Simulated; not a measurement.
# Cd6Y2, a composed functional: a self-consistent calculation at fixed positions

Program: an electronic-structure code (development build), plane waves with its own PAW datasets. The cell matches entry 1524117 of the Crystallography Open Database, at 0.985 times its volume per atom.

## Input

Lengths are in Å, energies in eV and positions fractional. Keys for the starting density, mixing and convergence are left out.

```yaml
crystal:
  lattice:
    - [3.504297, 5.404696, 0.0]
    - [3.504297, -5.404696, 0.0]
    - [0.0, 0.0, -4.812687]
  atoms:
    - { symbol: Cd, position: [0.8249, 0.1751, 0.75] }
    - { symbol: Cd, position: [0.1751, 0.8249, 0.25] }
    - { symbol: "Y", position: [0.3679, 0.6321, 0.75] }
    - { symbol: "Y", position: [0.6321, 0.3679, 0.25] }
    - { symbol: Cd, position: [0.3079, 0.1179, 0.75] }
    - { symbol: Cd, position: [0.6921, 0.8821, 0.25] }
    - { symbol: Cd, position: [0.1179, 0.3079, 0.25] }
    - { symbol: Cd, position: [0.8821, 0.6921, 0.75] }
kpoints:
  mp_grid: { grid: [2, 2, 3], shift: [0, 0, 0] }
magnetization:
  spin_polarized: false
scf:
  occupations: { method: fermi_dirac }
hamiltonian:
  pseudopotentials: { kind: paw }
  xc:
    exchange: pbe
    correlation: pbe
    exx: { coeff: 0.377, omega: 0.306 }
basis:
  ecutwfc: 420
```

## Result

The hybrid ran on the mesh above. Its free energy and density were then corrected to a 3×3×4 mesh, by adding the change that a PBE run showed between the two meshes.

- Free energy: -57267.1830 eV per cell, -7158.3979 eV per atom (its zero depends on the PAW datasets)
- Valence electrons: 142
- k-points at the start of the run: 6
- Spin: not polarised

Electrons near each atom are the smooth valence density's integral over a sphere (radii in Å: Cd 1.40, Y 1.40). The spheres may overlap, only waves up to 11 Å⁻¹ are summed, and the values aren't ionic charges.

| Atom | Electrons |
|---|---|
| Cd 1 | 18.81 |
| Cd 2 | 18.81 |
| Y 3 | 8.78 |
| Y 4 | 8.78 |
| Cd 5 | 18.83 |
| Cd 6 | 18.83 |
| Cd 7 | 18.83 |
| Cd 8 | 18.83 |

Long-wave Fourier components of the smooth valence density, as its integral over the cell times exp(-iG·r), in electrons:

| h k l | d, Å | Re | Im |
|---|---|---|---|
| 0 1 0 | 5.881 | 18.0 | 0.00 |
| 1 0 0 | 5.881 | 18.0 | 0.00 |
| 1 -1 0 | 5.405 | 3.66 | 0.00 |
| 0 1 1 | 3.724 | 9.82 | 0.00 |
| 0 1 -1 | 3.724 | -9.82 | 0.00 |
| 1 0 1 | 3.724 | -9.82 | 0.00 |
| 1 0 -1 | 3.724 | 9.82 | 0.00 |
| 1 -1 1 | 3.594 | 19.2 | 0.00 |
| 1 -1 -1 | 3.594 | -19.2 | 0.00 |
| 1 1 0 | 3.504 | -11.2 | 0.00 |
| 2 -1 0 | 3.204 | -21.9 | 0.00 |
| 1 -2 0 | 3.204 | -21.9 | 0.00 |
| 0 2 0 | 2.940 | -34.1 | 0.00 |
| 2 0 0 | 2.940 | -34.1 | 0.00 |

This state isn't known to be the ground state.
